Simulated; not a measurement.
# FeMnLu2As2, a composed functional: a self-consistent calculation at fixed positions

Program: an electronic-structure code (development build), plane waves with its own PAW datasets. The cell is a crystal's, with a point defect. It was generated, and needn't be a real material.

## Input

Lengths are in Å, energies in eV and positions fractional. Keys for the starting density, mixing and convergence are left out.

```yaml
crystal:
  lattice:
    - [4.126427, 0.026429, 0.003844]
    - [0.026429, 4.114132, 0.035566]
    - [0.006272, 0.058038, 6.965334]
  atoms:
    - { symbol: Fe, position: [0.009581, 0.997344, 0.985896], spin: 4.0 }
    - { symbol: Mn, position: [0.506004, 0.530077, 0.972722], spin: 4.5 }
    - { symbol: Lu, position: [0.53187, 0.98165, 0.727163] }
    - { symbol: Lu, position: [0.969533, 0.463992, 0.196236] }
    - { symbol: As, position: [0.487925, 0.058908, 0.275647] }
    - { symbol: As, position: [0.013288, 0.48926, 0.769997] }
kpoints:
  mp_grid: { grid: [3, 3, 2], shift: [0, 0, 0] }
magnetization:
  spin_polarized: true
scf:
  occupations: { method: fermi_dirac }
hamiltonian:
  pseudopotentials: { kind: paw }
  xc:
    exchange: hjs_pbesol
    correlation: pbesol
    exx: { coeff: 0.303, omega: 0.209 }
basis:
  ecutwfc: 420
```

## Result

- Free energy: -47294.2418 eV per cell, -7882.3736 eV per atom (its zero depends on the PAW datasets)
- Energy extrapolated to zero smearing: -47294.2200 eV per cell
- Valence electrons: 111
- k-points at the start of the run: 10
- Spin: collinear
- Total spin moment of the cell: about 5.3 μB

Electrons near each atom are the smooth valence density's integral over a sphere (radii in Å: Fe 1.40, Mn 1.40, Lu 1.40, As 1.40). The spheres may overlap, only waves up to 11 Å⁻¹ are summed, and the values aren't ionic charges. The spin moments are the program's own, from other spheres that don't overlap.

| Atom | Electrons | Spin moment, μB |
|---|---|---|
| Fe 1 | 15.94 | 2.48 |
| Mn 2 | 14.71 | 3.57 |
| Lu 3 | 23.04 | -0.13 |
| Lu 4 | 23.28 | -0.15 |
| As 5 | 14.14 | 0.04 |
| As 6 | 14.39 | 0.03 |

Long-wave Fourier components of the smooth valence density, as its integral over the cell times exp(-iG·r), in electrons:

| h k l | d, Å | Re | Im |
|---|---|---|---|
| 0 0 1 | 6.965 | 32.5 | 4.78 |
| 1 0 0 | 4.126 | 1.16 | 5.56 |
| 0 1 0 | 4.113 | 0.96 | -4.84 |
| 0 1 1 | 3.568 | -20.2 | 14.8 |
| 1 0 1 | 3.553 | 12.9 | -14.1 |
| 1 0 -1 | 3.547 | 13.4 | 14.8 |
| 0 1 -1 | 3.516 | -0.55 | -12.4 |
| 0 0 2 | 3.482 | -30.7 | -4.65 |
| 1 1 0 | 2.932 | -30.5 | -5.19 |
| 1 -1 0 | 2.895 | -30.1 | 3.72 |
| 1 1 1 | 2.715 | 13.1 | -5.31 |
| 1 1 -1 | 2.689 | 22.1 | -5.50 |
| 1 -1 -1 | 2.683 | 26.9 | -0.84 |
| 0 1 2 | 2.680 | -1.93 | 11.3 |

This state isn't known to be the ground state.
